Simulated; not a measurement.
# Na2Pd, PBEsol: a self-consistent calculation at fixed positions

Program: an electronic-structure code (development build), plane waves with its own PAW datasets. The cell is a known structure type with other elements put in, at an estimated volume. It was generated, and needn't be a real material.

## Input

Lengths are in Å, energies in eV and positions fractional. Keys for the starting density, mixing and convergence are left out.

```yaml
crystal:
  lattice:
    - [0.0, 3.29186854, 3.29186854]
    - [3.29186854, 0.0, 3.29186854]
    - [3.29186854, 3.29186854, 0.0]
  atoms:
    - { symbol: Na, position: [0.25, 0.25, 0.25] }
    - { symbol: Na, position: [0.75, 0.75, 0.75] }
    - { symbol: Pd, position: [0.0, 0.0, 0.0] }
kpoints:
  mp_grid: { grid: [5, 5, 5], shift: [0.0, 0.0, 0.0] }
magnetization:
  spin_polarized: false
scf:
  occupations: { method: fermi_dirac }
  lower_state_search: "off"
hamiltonian:
  pseudopotentials: { kind: paw }
  xc: pbesol
basis:
  ecutwfc: 420
```

## Result

- Free energy: -9857.7514 eV per cell, -3285.9171 eV per atom (its zero depends on the PAW datasets)
- Energy extrapolated to zero smearing: -9857.7443 eV per cell
- Valence electrons: 36
- k-points at the start of the run: 10
- Spin: not polarised

Electrons near each atom are the smooth valence density's integral over a sphere (radii in Å: Na 1.40, Pd 1.40). The spheres may overlap, only waves up to 11 Å⁻¹ are summed, and the values aren't ionic charges.

| Atom | Electrons |
|---|---|
| Na 1 | 8.38 |
| Na 2 | 8.38 |
| Pd 3 | 17.24 |

Long-wave Fourier components of the smooth valence density, as its integral over the cell times exp(-iG·r), in electrons:

| h k l | d, Å | Re | Im |
|---|---|---|---|
| 0 0 1 | 3.801 | 13.7 | 0.00 |
| 0 1 0 | 3.801 | 13.7 | 0.00 |
| 1 0 0 | 3.801 | 13.7 | 0.00 |
| 1 1 1 | 3.801 | 13.7 | 0.00 |
| 0 1 1 | 3.292 | -1.20 | 0.00 |
| 1 0 1 | 3.292 | -1.20 | 0.00 |
| 1 1 0 | 3.292 | -1.20 | 0.00 |
| 1 2 1 | 2.328 | 20.9 | 0.00 |
| 2 1 1 | 2.328 | 20.9 | 0.00 |
| 0 1 -1 | 2.328 | 20.9 | 0.00 |
| 1 0 -1 | 2.328 | 20.9 | 0.00 |
| 1 1 2 | 2.328 | 20.9 | 0.00 |
| 1 -1 0 | 2.328 | 20.9 | 0.00 |
| 0 1 2 | 1.985 | 7.33 | 0.00 |

This state isn't known to be the ground state.
